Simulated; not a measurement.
# FeLi2As2, PBE0: a self-consistent calculation at fixed positions

Program: an electronic-structure code (development build), plane waves with its own PAW datasets. The cell is a crystal's, with a point defect. It was generated, and needn't be a real material.

## Input

Lengths are in Å, energies in eV and positions fractional. Keys for the starting density, mixing and convergence are left out.

```yaml
crystal:
  lattice:
    - [3.797409, 0.006753, 0.046021]
    - [0.006753, 3.850615, -0.055707]
    - [0.077379, -0.093666, 6.238123]
  atoms:
    - { symbol: Fe, position: [0.005464, 0.995127, 0.005021], spin: 4.0 }
    - { symbol: Li, position: [0.502432, 0.996664, 0.757474] }
    - { symbol: Li, position: [0.996065, 0.487562, 0.24282] }
    - { symbol: As, position: [0.495436, 0.005637, 0.251254] }
    - { symbol: As, position: [0.994561, 0.497325, 0.758295] }
kpoints:
  mp_grid: { grid: [5, 5, 3], shift: [0, 0, 0] }
magnetization:
  spin_polarized: true
scf:
  occupations: { method: fermi_dirac }
hamiltonian:
  pseudopotentials: { kind: paw }
  xc: pbe0
basis:
  ecutwfc: 420
```

## Result

- Free energy: -14603.6220 eV per cell, -2920.7244 eV per atom (its zero depends on the PAW datasets)
- Energy extrapolated to zero smearing: -14603.6154 eV per cell
- Valence electrons: 52
- k-points at the start of the run: 38
- Spin: collinear
- Total spin moment of the cell: about 3.7 μB

Electrons near each atom are the smooth valence density's integral over a sphere (radii in Å: Fe 1.40, Li 1.40, As 1.40). The spheres may overlap, only waves up to 11 Å⁻¹ are summed, and the values aren't ionic charges. The spin moments are the program's own, from other spheres that don't overlap.

| Atom | Electrons | Spin moment, μB |
|---|---|---|
| Fe 1 | 15.53 | 3.37 |
| Li 2 | 2.88 | 0.01 |
| Li 3 | 2.89 | 0.03 |
| As 4 | 14.05 | -0.02 |
| As 5 | 14.03 | -0.03 |

Long-wave Fourier components of the smooth valence density, as its integral over the cell times exp(-iG·r), in electrons:

| h k l | d, Å | Re | Im |
|---|---|---|---|
| 0 0 1 | 6.235 | 15.4 | -0.48 |
| 0 1 0 | 3.849 | 12.7 | -0.33 |
| 1 0 0 | 3.796 | 12.6 | -0.29 |
| 0 1 -1 | 3.320 | 11.6 | 18.2 |
| 1 0 1 | 3.279 | 11.8 | 16.6 |
| 0 1 1 | 3.233 | 10.7 | -17.2 |
| 1 0 -1 | 3.208 | 12.9 | -17.2 |
| 0 0 2 | 3.117 | -12.7 | 0.53 |
| 1 1 0 | 2.709 | -11.4 | -0.64 |
| 1 -1 0 | 2.697 | -11.4 | -1.29 |
| 1 -1 1 | 2.511 | 9.10 | -0.98 |
| 1 1 -1 | 2.487 | 9.08 | 0.25 |
| 1 1 1 | 2.481 | 9.74 | -0.37 |
| 0 1 -2 | 2.458 | 9.80 | 1.95 |

This state isn't known to be the ground state.
